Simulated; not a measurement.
# S4Ce4F4, a composed functional: a self-consistent calculation at fixed positions

Program: an electronic-structure code (development build), plane waves with its own PAW datasets. The cell is strained, with displaced atoms. It was generated, and needn't be a real material.

## Input

Lengths are in Å, energies in eV and positions fractional. Keys for the starting density, mixing and convergence are left out.

```yaml
crystal:
  lattice:
    - [7.914693, 0.019789, 0.080647]
    - [0.009895, 4.015877, 0.004961]
    - [0.07016, 0.008632, 6.766026]
  atoms:
    - { symbol: S, position: [0.11585, 0.239851, 0.651842] }
    - { symbol: S, position: [0.624844, 0.257135, 0.646428] }
    - { symbol: S, position: [0.37281, 0.746142, 0.351904] }
    - { symbol: S, position: [0.879656, 0.729785, 0.356007] }
    - { symbol: Ce, position: [0.118964, 0.245382, 0.225522] }
    - { symbol: Ce, position: [0.62242, 0.24383, 0.228167] }
    - { symbol: Ce, position: [0.379024, 0.758475, 0.773212] }
    - { symbol: Ce, position: [0.877373, 0.748604, 0.774796] }
    - { symbol: F, position: [0.368978, 0.246647, 0.006836] }
    - { symbol: F, position: [0.872884, 0.223509, 0.001754] }
    - { symbol: F, position: [0.116457, 0.76215, 0.994755] }
    - { symbol: F, position: [0.619353, 0.758329, 0.997255] }
kpoints:
  mp_grid: { grid: [3, 5, 3], shift: [0.5, 0.5, 0.0] }
magnetization:
  spin_polarized: false
scf:
  occupations: { method: gaussian, width: 0.0675 }
  lower_state_search: "off"
hamiltonian:
  pseudopotentials: { kind: paw }
  xc: { exchange: { pbe: 0.87, slater: 0.13 }, correlation: lyp }
basis:
  ecutwfc: 420
```

## Result

- Free energy: -32987.6853 eV per cell, -2748.9738 eV per atom (its zero depends on the PAW datasets)
- Energy extrapolated to zero smearing: -32987.6135 eV per cell
- Valence electrons: 100
- k-points at the start of the run: 23
- Spin: not polarised

Electrons near each atom are the smooth valence density's integral over a sphere (radii in Å: S 1.32, Ce 1.40, F 0.96). The spheres may overlap, only waves up to 11 Å⁻¹ are summed, and the values aren't ionic charges.

| Atom | Electrons |
|---|---|
| S 1 | 5.44 |
| S 2 | 5.44 |
| S 3 | 5.43 |
| S 4 | 5.44 |
| Ce 5 | 9.28 |
| Ce 6 | 9.27 |
| Ce 7 | 9.26 |
| Ce 8 | 9.29 |
| F 9 | 6.73 |
| F 10 | 6.74 |
| F 11 | 6.74 |
| F 12 | 6.73 |

Long-wave Fourier components of the smooth valence density, as the integral over the cell of the density times exp(-iG·r), in electrons:

| h k l | d, Å | Re | Im |
|---|---|---|---|
| 1 0 0 | 7.913 | 0.66 | 0.27 |
| 0 0 1 | 6.765 | 19.7 | 0.08 |
| 1 0 1 | 5.195 | -0.06 | -0.01 |
| 1 0 -1 | 5.091 | 0.46 | -0.41 |
| 0 1 0 | 4.016 | 2.18 | 0.04 |
| 2 0 0 | 3.957 | 2.32 | 0.06 |
| 1 1 0 | 3.588 | 0.49 | -0.36 |
| 1 -1 0 | 3.574 | 0.35 | -0.04 |
| 0 1 1 | 3.457 | -10.0 | 0.36 |
| 0 1 -1 | 3.450 | 14.5 | -0.31 |
| 2 0 1 | 3.446 | -10.7 | 0.11 |
| 2 0 -1 | 3.385 | 11.0 | -0.15 |
| 0 0 2 | 3.382 | -1.84 | 0.14 |
| 1 1 1 | 3.185 | 0.64 | 0.81 |

This state isn't known to be the ground state. Spin polarisation was switched off, and a magnetic state may lie much lower.
